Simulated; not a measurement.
# CoSc3C4, r2SCAN: a self-consistent calculation at fixed positions

Program: an electronic-structure code (development build), plane waves with its own PAW datasets. The cell is strained, with displaced atoms. It was generated, and needn't be a real material.

## Input

Lengths are in Å, energies in eV and positions fractional. Keys for the starting density, mixing and convergence are left out.

```yaml
crystal:
  lattice:
    - [-0.083092, 4.336927, 0.038975]
    - [3.442478, -0.064507, -0.080053]
    - [1.821081, 2.08277, -5.837714]
  atoms:
    - { symbol: Co, position: [0.986377, 0.489635, 0.007214] }
    - { symbol: Sc, position: [0.50199, 0.016546, 0.989007] }
    - { symbol: Sc, position: [0.800449, 0.815106, 0.390325] }
    - { symbol: Sc, position: [0.17809, 0.174835, 0.623676] }
    - { symbol: C, position: [0.443647, 0.636505, 0.753109] }
    - { symbol: C, position: [0.785184, 0.633473, 0.741861] }
    - { symbol: C, position: [0.548803, 0.382142, 0.253055] }
    - { symbol: C, position: [0.202689, 0.389703, 0.258938] }
kpoints:
  mp_grid: { grid: [5, 6, 3], shift: [0.0, 0.5, 0.0] }
magnetization:
  spin_polarized: false
scf:
  occupations: { method: fermi_dirac }
  lower_state_search: "off"
hamiltonian:
  pseudopotentials: { kind: paw }
  xc: r2scan
basis:
  ecutwfc: 500
```

## Result

- Free energy: -12563.8891 eV per cell, -1570.4861 eV per atom (its zero depends on the PAW datasets)
- Energy extrapolated to zero smearing: -12563.8470 eV per cell
- Valence electrons: 66
- k-points at the start of the run: 45
- Spin: not polarised

Electrons near each atom are the smooth valence density's integral over a sphere (radii in Å: Co 1.39, Sc 1.40, C 1.06). The spheres may overlap, only waves up to 11 Å⁻¹ are summed, and the values aren't ionic charges.

| Atom | Electrons |
|---|---|
| Co 1 | 17.33 |
| Sc 2 | 9.97 |
| Sc 3 | 10.00 |
| Sc 4 | 9.99 |
| C 5 | 4.19 |
| C 6 | 4.21 |
| C 7 | 4.11 |
| C 8 | 4.09 |

Long-wave Fourier components of the smooth valence density, as its integral over the cell times exp(-iG·r), in electrons:

| h k l | d, Å | Re | Im |
|---|---|---|---|
| 0 0 1 | 5.812 | 10.7 | 0.55 |
| 1 0 0 | 4.084 | 8.25 | 1.66 |
| 1 0 1 | 4.039 | 7.98 | 0.05 |
| 0 1 1 | 3.340 | -9.60 | -0.01 |
| 0 1 0 | 3.255 | -7.83 | -0.88 |
| 1 0 -1 | 2.913 | -2.10 | 1.03 |
| 0 0 2 | 2.906 | 10.7 | -0.18 |
| 1 0 2 | 2.865 | -0.97 | -0.71 |
| 1 -1 0 | 2.744 | -2.16 | 0.02 |
| 1 1 1 | 2.646 | -1.81 | -0.54 |
| 0 1 2 | 2.634 | -9.41 | 0.45 |
| 1 -1 -1 | 2.529 | -25.2 | -1.61 |
| 0 1 -1 | 2.513 | -10.2 | -3.24 |
| 1 -1 1 | 2.436 | -23.8 | -0.35 |

This state isn't known to be the ground state.
